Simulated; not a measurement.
# Mo4Bi2, a composed functional: a self-consistent calculation at fixed positions

Program: an electronic-structure code (development build), plane waves with its own PAW datasets. The cell is a known structure type with other elements put in, at an estimated volume. It was generated, and needn't be a real material.

## Input

Lengths are in Å, energies in eV and positions fractional. Keys for the starting density, mixing and convergence are left out.

```yaml
crystal:
  lattice:
    - [0.0, 4.409184, 0.0]
    - [4.409184, 0.0, 0.0]
    - [2.204592, 2.204592, -7.779877]
  atoms:
    - { symbol: Mo, position: [0.5, 0.0, 0.0] }
    - { symbol: Mo, position: [0.0, 0.5, 0.0] }
    - { symbol: Mo, position: [0.329, 0.329, 0.342] }
    - { symbol: Mo, position: [0.671, 0.671, 0.658] }
    - { symbol: Bi, position: [0.138, 0.138, 0.724] }
    - { symbol: Bi, position: [0.862, 0.862, 0.276] }
kpoints:
  mp_grid: { grid: [4, 4, 3], shift: [0.0, 0.0, 0.5] }
magnetization:
  spin_polarized: false
scf:
  occupations: { method: fermi_dirac, width: 0.1373 }
  lower_state_search: "off"
hamiltonian:
  pseudopotentials: { kind: paw }
  xc: { exchange: r2scan, correlation: pbe }
basis:
  ecutwfc: 500
```

## Result

- Free energy: -44677.1114 eV per cell, -7446.1852 eV per atom (its zero depends on the PAW datasets)
- Energy extrapolated to zero smearing: -44676.7532 eV per cell
- Valence electrons: 86
- k-points at the start of the run: 17
- Spin: not polarised

Electrons near each atom are the smooth valence density's integral over a sphere (radii in Å: Mo 1.40, Bi 1.40). The spheres may overlap, only waves up to 11 Å⁻¹ are summed, and the values aren't ionic charges.

| Atom | Electrons |
|---|---|
| Mo 1 | 12.20 |
| Mo 2 | 12.20 |
| Mo 3 | 12.16 |
| Mo 4 | 12.16 |
| Bi 5 | 12.88 |
| Bi 6 | 12.88 |

Long-wave Fourier components of the smooth valence density, as its integral over the cell times exp(-iG·r), in electrons:

| h k l | d, Å | Re | Im |
|---|---|---|---|
| 0 0 1 | 7.780 | 7.15 | 0.00 |
| 0 1 0 | 4.242 | 3.93 | 0.00 |
| 0 1 1 | 4.242 | 3.93 | 0.00 |
| 1 0 0 | 4.242 | 3.93 | 0.00 |
| 1 0 1 | 4.242 | 3.93 | 0.00 |
| 0 0 2 | 3.890 | -7.41 | 0.00 |
| 0 1 2 | 3.359 | 1.80 | 0.00 |
| 0 1 -1 | 3.359 | 1.80 | 0.00 |
| 1 0 2 | 3.359 | 1.80 | 0.00 |
| 1 0 -1 | 3.359 | 1.80 | 0.00 |
| 1 1 1 | 3.118 | 16.5 | 0.00 |
| 1 -1 0 | 3.118 | 16.5 | 0.00 |
| 1 1 0 | 2.894 | -25.1 | 0.00 |
| 1 1 2 | 2.894 | -25.1 | 0.00 |

This state isn't known to be the ground state.
